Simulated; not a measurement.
# WC, PBE with spin-orbit coupling: a self-consistent calculation at fixed positions

Program: an electronic-structure code (development build), plane waves with its own PAW datasets. The cell matches entry 2102256 of the Crystallography Open Database, at 0.985 times its volume per atom.

## Input

Lengths are in Å, energies in eV and positions fractional. Keys for the starting density, mixing and convergence are left out.

```yaml
crystal:
  lattice:
    - [2.88483272, 0.0, 0.0]
    - [-1.44241636, 2.49833439, 0.0]
    - [0.0, 0.0, 2.81309497]
  atoms:
    - { symbol: W, position: [0.0, 0.0, 0.0], spin: 1, spin_axis: [0.0, 0.0, 1.0] }
    - { symbol: C, position: [0.66667, 0.33333, 0.5] }
kpoints:
  mp_grid: { grid: [7, 7, 6], shift: [0.0, 0.0, 0.0] }
magnetization:
  noncollinear: true
  spin_orbit: true
scf:
  occupations: { method: fermi_dirac }
hamiltonian:
  pseudopotentials: { kind: paw_fr }
  xc: pbe
basis:
  ecutwfc: 420
```

## Result

- Free energy: -10660.6418 eV per cell, -5330.3209 eV per atom (its zero depends on the PAW datasets)
- Energy extrapolated to zero smearing: -10660.6351 eV per cell
- Valence electrons: 18
- k-points at the start of the run: 48
- Spin: spinor wavefunctions, with every site's spin moment under 0.01 μB

Electrons near each atom are the smooth valence density's integral over a sphere (radii in Å: W 1.40, C 1.06). The spheres may overlap, only waves up to 11 Å⁻¹ are summed, and the values aren't ionic charges.

| Atom | Electrons |
|---|---|
| W 1 | 13.08 |
| C 2 | 4.15 |

Long-wave Fourier components of the smooth valence density, as its integral over the cell times exp(-iG·r), in electrons:

| h k l | d, Å | Re | Im |
|---|---|---|---|
| 0 0 1 | 2.813 | 4.56 | 0.00 |
| 0 1 0 | 2.498 | 4.80 | -1.61 |
| 1 0 0 | 2.498 | 4.80 | 1.61 |
| 1 -1 0 | 2.498 | 4.80 | -1.61 |
| 0 1 1 | 1.868 | 3.85 | 0.91 |
| 0 1 -1 | 1.868 | 3.85 | 0.91 |
| 1 0 1 | 1.868 | 3.85 | -0.91 |
| 1 0 -1 | 1.868 | 3.85 | -0.91 |
| 1 -1 1 | 1.868 | 3.85 | 0.91 |
| 1 -1 -1 | 1.868 | 3.85 | 0.91 |
| 1 1 0 | 1.442 | 2.00 | 0.00 |
| 1 -2 0 | 1.442 | 2.00 | 0.00 |
| 2 -1 0 | 1.442 | 2.00 | 0.00 |
| 0 0 2 | 1.407 | 1.80 | 0.00 |

This state isn't known to be the ground state.
